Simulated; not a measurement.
# Yb2Cs2Se6Zn2, r2SCAN: a self-consistent calculation at fixed positions

Program: an electronic-structure code (development build), plane waves with its own PAW datasets. The cell is strained, with displaced atoms. It was generated, and needn't be a real material.

## Input

Lengths are in Å, energies in eV and positions fractional. Keys for the starting density, mixing and convergence are left out.

```yaml
crystal:
  lattice:
    - [4.055522, 0.034645, -0.000201]
    - [1.960823, -7.666896, -0.183645]
    - [0.000533, -0.251296, -10.980161]
  atoms:
    - { symbol: Yb, position: [0.999373, 0.000976, 0.996324] }
    - { symbol: Yb, position: [0.01121, 0.994441, 0.501976] }
    - { symbol: Cs, position: [0.74311, 0.518319, 0.747436] }
    - { symbol: Cs, position: [0.243858, 0.479342, 0.246783] }
    - { symbol: Se, position: [0.366279, 0.23648, 0.945261] }
    - { symbol: Se, position: [0.619764, 0.770907, 0.444065] }
    - { symbol: Se, position: [0.620948, 0.760419, 0.056647] }
    - { symbol: Se, position: [0.384869, 0.233021, 0.557482] }
    - { symbol: Se, position: [0.057567, 0.888432, 0.751716] }
    - { symbol: Se, position: [0.940676, 0.105959, 0.252227] }
    - { symbol: Zn, position: [0.458149, 0.073539, 0.75175] }
    - { symbol: Zn, position: [0.537082, 0.927211, 0.252311] }
kpoints:
  mp_grid: { grid: [5, 3, 2], shift: [0.0, 0.5, 0.5] }
magnetization:
  spin_polarized: false
scf:
  occupations: { method: fermi_dirac }
  lower_state_search: standard
hamiltonian:
  pseudopotentials: { kind: paw }
  xc: r2scan
basis:
  ecutwfc: 500
```

## Result

- Free energy: -78521.2997 eV per cell, -6543.4416 eV per atom (its zero depends on the PAW datasets)
- Energy extrapolated to zero smearing: -78521.1054 eV per cell
- Valence electrons: 186
- k-points at the start of the run: 15
- Spin: not polarised

Electrons near each atom are the smooth valence density's integral over a sphere (radii in Å: Yb 1.40, Cs 1.40, Se 1.40, Zn 1.40). The spheres may overlap, only waves up to 11 Å⁻¹ are summed, and the values aren't ionic charges.

| Atom | Electrons |
|---|---|
| Yb 1 | 22.00 |
| Yb 2 | 22.01 |
| Cs 3 | 6.70 |
| Cs 4 | 6.69 |
| Se 5 | 15.12 |
| Se 6 | 15.17 |
| Se 7 | 15.09 |
| Se 8 | 15.12 |
| Se 9 | 15.19 |
| Se 10 | 15.18 |
| Zn 11 | 11.35 |
| Zn 12 | 11.38 |

Long-wave Fourier components of the smooth valence density, as its integral over the cell times exp(-iG·r), in electrons:

| h k l | d, Å | Re | Im |
|---|---|---|---|
| 0 0 1 | 10.971 | 0.01 | 0.78 |
| 0 1 0 | 7.677 | 78.9 | 0.87 |
| 0 1 1 | 6.433 | 8.42 | -0.47 |
| 0 1 -1 | 6.156 | -10.9 | -1.21 |
| 0 0 2 | 5.486 | 23.2 | 0.77 |
| 0 1 2 | 4.565 | 15.1 | 2.40 |
| 0 1 -2 | 4.368 | 14.9 | -1.81 |
| 1 0 0 | 3.938 | 6.12 | -1.83 |
| 1 1 0 | 3.904 | 3.15 | -0.90 |
| 0 2 0 | 3.839 | 12.9 | 1.43 |
| 1 0 -1 | 3.719 | -15.8 | -0.53 |
| 1 1 1 | 3.693 | -14.5 | 0.34 |
| 1 0 1 | 3.693 | 17.9 | 0.65 |
| 0 2 1 | 3.677 | -4.48 | -2.60 |

This state isn't known to be the ground state.
